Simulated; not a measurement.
# Sn2I2Ag2Cl2, PBE: a self-consistent calculation at fixed positions

Program: an electronic-structure code (development build), plane waves with its own PAW datasets. The cell is a known structure type with other elements put in, then strained and with its atoms displaced. It was generated, and needn't be a real material.

## Input

Lengths are in Å, energies in eV and positions fractional. Keys for the starting density, mixing and convergence are left out.

```yaml
crystal:
  lattice:
    - [4.615222, -0.113174, -0.078089]
    - [2.491052, -7.401196, -0.075828]
    - [0.123463, -0.03588, -6.853953]
  atoms:
    - { symbol: Sn, position: [0.411361, 0.214221, 0.255308] }
    - { symbol: Sn, position: [0.591301, 0.797645, 0.745724] }
    - { symbol: I, position: [0.28721, 0.402195, 0.74089] }
    - { symbol: I, position: [0.715178, 0.603679, 0.250334] }
    - { symbol: Ag, position: [0.889688, 0.234642, 0.756793] }
    - { symbol: Ag, position: [0.098946, 0.77631, 0.243379] }
    - { symbol: Cl, position: [0.985498, 0.004296, 0.504155] }
    - { symbol: Cl, position: [0.012762, 0.984213, 0.996734] }
kpoints:
  mp_grid: { grid: [4, 3, 3], shift: [0.5, 0.5, 0.0] }
magnetization:
  spin_polarized: false
scf:
  occupations: { method: methfessel_paxton, width: 0.0202 }
  lower_state_search: "off"
hamiltonian:
  pseudopotentials: { kind: paw }
  xc: pbe
basis:
  ecutwfc: 420
```

## Result

- Free energy: -44414.1111 eV per cell, -5551.7639 eV per atom (its zero depends on the PAW datasets)
- Energy extrapolated to zero smearing: -44414.1112 eV per cell
- Valence electrons: 114
- k-points at the start of the run: 18
- Spin: not polarised

Electrons near each atom are the smooth valence density's integral over a sphere (radii in Å: Sn 1.40, I 1.40, Ag 1.40, Cl 1.28). The spheres may overlap, only waves up to 11 Å⁻¹ are summed, and the values aren't ionic charges.

| Atom | Electrons |
|---|---|
| Sn 1 | 11.89 |
| Sn 2 | 11.88 |
| I 3 | 15.14 |
| I 4 | 15.14 |
| Ag 5 | 18.20 |
| Ag 6 | 18.29 |
| Cl 7 | 6.25 |
| Cl 8 | 6.33 |

Long-wave Fourier components of the smooth valence density, as its integral over the cell times exp(-iG·r), in electrons:

| h k l | d, Å | Re | Im |
|---|---|---|---|
| 0 1 0 | 7.338 | -1.33 | 0.50 |
| 0 0 1 | 6.851 | -0.17 | 0.24 |
| 0 1 1 | 5.030 | 27.7 | 0.85 |
| 0 1 -1 | 4.985 | -26.4 | 1.52 |
| 1 1 0 | 4.460 | 6.55 | 1.40 |
| 1 0 0 | 4.337 | 11.2 | 1.13 |
| 1 1 1 | 3.801 | 12.9 | -0.66 |
| 1 0 1 | 3.715 | -2.94 | -0.55 |
| 1 1 -1 | 3.678 | -9.61 | -1.09 |
| 0 2 0 | 3.669 | -27.9 | 3.47 |
| 1 0 -1 | 3.616 | 6.14 | 0.45 |
| 1 2 0 | 3.440 | 19.1 | -0.37 |
| 0 0 2 | 3.425 | -59.3 | -1.13 |
| 1 -1 0 | 3.275 | 15.9 | -0.87 |

This state isn't known to be the ground state.
